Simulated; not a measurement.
# La2O2I2Cu4S3K, r2SCAN: a self-consistent calculation at fixed positions

Program: an electronic-structure code (development build), plane waves with its own PAW datasets. The cell is a stack of two films. It was generated, and needn't be a real material.

## Input

Lengths are in Å, energies in eV and positions fractional. Keys for the starting density, mixing and convergence are left out.

```yaml
crystal:
  lattice:
    - [4.058407, 0.040468, -0.061023]
    - [-0.040468, -4.139473, 0.001479]
    - [-0.294228, -0.007133, 19.534305]
  atoms:
    - { symbol: La, position: [0.922874, 0.570745, 0.31526] }
    - { symbol: La, position: [0.359439, 0.090236, 0.176892] }
    - { symbol: O, position: [0.398275, 0.653146, 0.250529] }
    - { symbol: O, position: [0.866295, 0.122949, 0.24349] }
    - { symbol: I, position: [0.893653, 0.579083, 0.078316] }
    - { symbol: I, position: [0.385304, 0.174142, 0.416295] }
    - { symbol: Cu, position: [0.15825, 0.122148, 0.936556] }
    - { symbol: Cu, position: [0.731979, 0.590996, 0.943283] }
    - { symbol: Cu, position: [0.233493, 0.115559, 0.790386] }
    - { symbol: Cu, position: [0.681108, 0.616557, 0.790296] }
    - { symbol: S, position: [0.19503, 0.618792, 0.866218] }
    - { symbol: S, position: [0.719293, 0.126225, 0.542576] }
    - { symbol: S, position: [0.683966, 0.094851, 0.729531] }
    - { symbol: K, position: [0.205089, 0.621116, 0.637359] }
kpoints:
  mp_grid: { grid: [5, 4, 1], shift: [0.0, 0.0, 0.0] }
magnetization:
  spin_polarized: false
scf:
  occupations: { method: methfessel_paxton, width: 0.0705 }
  lower_state_search: "off"
hamiltonian:
  pseudopotentials: { kind: paw }
  xc: r2scan
basis:
  ecutwfc: 500
```

## Result

- Free energy: -59518.5879 eV per cell, -4251.3277 eV per atom (its zero depends on the PAW datasets)
- Energy extrapolated to zero smearing: -59518.5873 eV per cell
- Valence electrons: 171
- k-points at the start of the run: 11
- Spin: not polarised

Electrons near each atom are the smooth valence density's integral over a sphere (radii in Å: La 1.40, O 0.95, I 1.40, Cu 1.40, S 1.32, K 1.40). The spheres may overlap, only waves up to 11 Å⁻¹ are summed, and the values aren't ionic charges.

| Atom | Electrons |
|---|---|
| La 1 | 8.20 |
| La 2 | 8.18 |
| O 3 | 5.70 |
| O 4 | 5.69 |
| I 5 | 15.17 |
| I 6 | 15.11 |
| Cu 7 | 18.22 |
| Cu 8 | 18.28 |
| Cu 9 | 18.54 |
| Cu 10 | 18.49 |
| S 11 | 5.41 |
| S 12 | 5.02 |
| S 13 | 5.42 |
| K 14 | 7.83 |

Long-wave Fourier components of the smooth valence density, as its integral over the cell times exp(-iG·r), in electrons:

| h k l | d, Å | Re | Im |
|---|---|---|---|
| 0 0 1 | 19.528 | 37.1 | 21.3 |
| 0 0 2 | 9.764 | -15.3 | 35.7 |
| 0 0 3 | 6.509 | -8.20 | -1.42 |
| 0 0 4 | 4.882 | 11.8 | 4.04 |
| 0 1 0 | 4.139 | -8.23 | -5.70 |
| 1 0 0 | 4.056 | 3.84 | -2.64 |
| 0 1 1 | 4.049 | -17.7 | 12.1 |
| 0 1 -1 | 4.049 | -10.3 | 11.7 |
| 1 0 -1 | 3.996 | 16.4 | 13.0 |
| 1 0 1 | 3.948 | 21.2 | 8.29 |
| 0 0 5 | 3.905 | 19.5 | 20.4 |
| 0 1 2 | 3.811 | 6.57 | 0.10 |
| 0 1 -2 | 3.810 | -17.1 | -10.1 |
| 1 0 -2 | 3.787 | 1.55 | 12.0 |

This state isn't known to be the ground state.
